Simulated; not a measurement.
# I2La2, B3LYP: a self-consistent calculation at fixed positions

Program: an electronic-structure code (development build), plane waves with its own PAW datasets. The cell is strained, with displaced atoms. It was generated, and needn't be a real material.

## Input

Lengths are in Å, energies in eV and positions fractional. Keys for the starting density, mixing and convergence are left out.

```yaml
crystal:
  lattice:
    - [4.069897, 0.010907, -0.021743]
    - [-2.025503, 3.511775, -0.007878]
    - [-0.053744, -0.053515, 9.989074]
  atoms:
    - { symbol: I, position: [0.366926, 0.703715, 0.247046] }
    - { symbol: I, position: [0.67745, 0.283573, 0.769022] }
    - { symbol: La, position: [0.957733, 0.948326, 0.015619] }
    - { symbol: La, position: [0.035387, 0.018584, 0.513188] }
kpoints:
  mp_grid: { grid: [4, 4, 1], shift: [0, 0, 0] }
magnetization:
  spin_polarized: false
scf:
  occupations: { method: fermi_dirac, width: 0.0232 }
hamiltonian:
  pseudopotentials: { kind: paw }
  xc: b3lyp
basis:
  ecutwfc: 420
```

## Result

The hybrid ran on the mesh above. Its free energy and density were then corrected to a 5×5×2 mesh, by adding the change that a BLYP run showed between the two meshes.

- Free energy: -27591.7595 eV per cell, -6897.9399 eV per atom (its zero depends on the PAW datasets)
- Valence electrons: 56
- k-points at the start of the run: 10
- Spin: not polarised

Electrons near each atom are the smooth valence density's integral over a sphere (radii in Å: I 1.40, La 1.40). The spheres may overlap, only waves up to 11 Å⁻¹ are summed, and the values aren't ionic charges.

| Atom | Electrons |
|---|---|
| I 1 | 15.19 |
| I 2 | 15.18 |
| La 3 | 8.20 |
| La 4 | 8.15 |

Long-wave Fourier components of the smooth valence density, as its integral over the cell times exp(-iG·r), in electrons:

| h k l | d, Å | Re | Im |
|---|---|---|---|
| 0 0 1 | 9.988 | 2.21 | -0.26 |
| 0 0 2 | 4.994 | -12.8 | 0.10 |
| 1 0 0 | 3.531 | -3.19 | 2.06 |
| 0 1 0 | 3.517 | 3.95 | 0.75 |
| 1 -1 0 | 3.515 | -5.09 | 1.87 |
| 1 0 -1 | 3.344 | 17.1 | 0.72 |
| 0 0 3 | 3.329 | -4.61 | 0.46 |
| 0 1 -1 | 3.329 | -21.9 | 0.13 |
| 1 -1 -1 | 3.319 | -17.2 | 2.55 |
| 1 0 1 | 3.314 | -18.4 | 5.71 |
| 1 -1 1 | 3.311 | 15.0 | -3.36 |
| 0 1 1 | 3.306 | 20.8 | 1.73 |
| 1 0 -2 | 2.903 | 20.1 | 0.95 |
| 0 1 -2 | 2.890 | 9.04 | 2.32 |

This state isn't known to be the ground state.
